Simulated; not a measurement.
# AuF2N2H4, a composed functional: a self-consistent calculation at fixed positions

Program: an electronic-structure code (development build), plane waves with its own PAW datasets. The cell is a known structure type with other elements put in, then strained and with its atoms displaced. It was generated, and needn't be a real material.

## Input

Lengths are in Å, energies in eV and positions fractional. Keys for the starting density, mixing and convergence are left out.

```yaml
crystal:
  lattice:
    - [0.041502, 3.169992, -0.02202]
    - [5.258066, -1.516694, 0.084505]
    - [1.281163, 0.050331, -4.881389]
  atoms:
    - { symbol: Au, position: [0.995557, 0.013762, 0.008861] }
    - { symbol: F, position: [0.874038, 0.76772, 0.736247] }
    - { symbol: F, position: [0.16768, 0.261945, 0.270102] }
    - { symbol: "N", position: [0.590139, 0.220909, 0.787683] }
    - { symbol: "N", position: [0.405594, 0.796012, 0.229114] }
    - { symbol: H, position: [0.611983, 0.228413, 0.569711] }
    - { symbol: H, position: [0.39942, 0.7992, 0.436011] }
    - { symbol: H, position: [0.689648, 0.402822, 0.790002] }
    - { symbol: H, position: [0.282729, 0.619204, 0.217243] }
kpoints:
  mp_grid: { grid: [6, 4, 4], shift: [0.0, 0.0, 0.5] }
magnetization:
  spin_polarized: false
scf:
  occupations: { method: fermi_dirac }
  lower_state_search: "off"
hamiltonian:
  pseudopotentials: { kind: paw }
  xc: { exchange: r2scan, correlation: pbesol }
basis:
  ecutwfc: 500
```

## Result

- Free energy: -15634.3148 eV per cell, -1737.1461 eV per atom (its zero depends on the PAW datasets)
- Energy extrapolated to zero smearing: -15634.2635 eV per cell
- Valence electrons: 47
- k-points at the start of the run: 48
- Spin: not polarised

Electrons near each atom are the smooth valence density's integral over a sphere (radii in Å: Au 1.40, F 0.96, N 1.02, H 0.66). The spheres may overlap, only waves up to 11 Å⁻¹ are summed, and the values aren't ionic charges.

| Atom | Electrons |
|---|---|
| Au 1 | 18.09 |
| F 2 | 6.70 |
| F 3 | 6.71 |
| N 4 | 5.31 |
| N 5 | 5.34 |
| H 6 | 0.82 |
| H 7 | 0.89 |
| H 8 | 1.07 |
| H 9 | 1.07 |

Long-wave Fourier components of the smooth valence density, as its integral over the cell times exp(-iG·r), in electrons:

| h k l | d, Å | Re | Im |
|---|---|---|---|
| 0 1 0 | 5.124 | 17.0 | -1.41 |
| 0 0 1 | 4.898 | 14.5 | -0.89 |
| 0 1 1 | 4.061 | 10.6 | -1.55 |
| 0 1 -1 | 3.180 | 15.1 | -1.10 |
| 1 0 0 | 3.046 | 11.4 | -0.63 |
| 1 -1 0 | 3.009 | 14.2 | 0.54 |
| 1 0 1 | 2.692 | -3.23 | 1.15 |
| 1 -1 -1 | 2.632 | -2.23 | 1.11 |
| 0 2 0 | 2.562 | -6.03 | 0.84 |
| 0 2 1 | 2.534 | 12.0 | -2.65 |
| 1 -1 1 | 2.501 | 19.3 | 0.45 |
| 1 0 -1 | 2.494 | 20.6 | 0.24 |
| 0 1 2 | 2.450 | 12.2 | -2.27 |
| 0 0 2 | 2.449 | -5.61 | -0.10 |

This state isn't known to be the ground state.
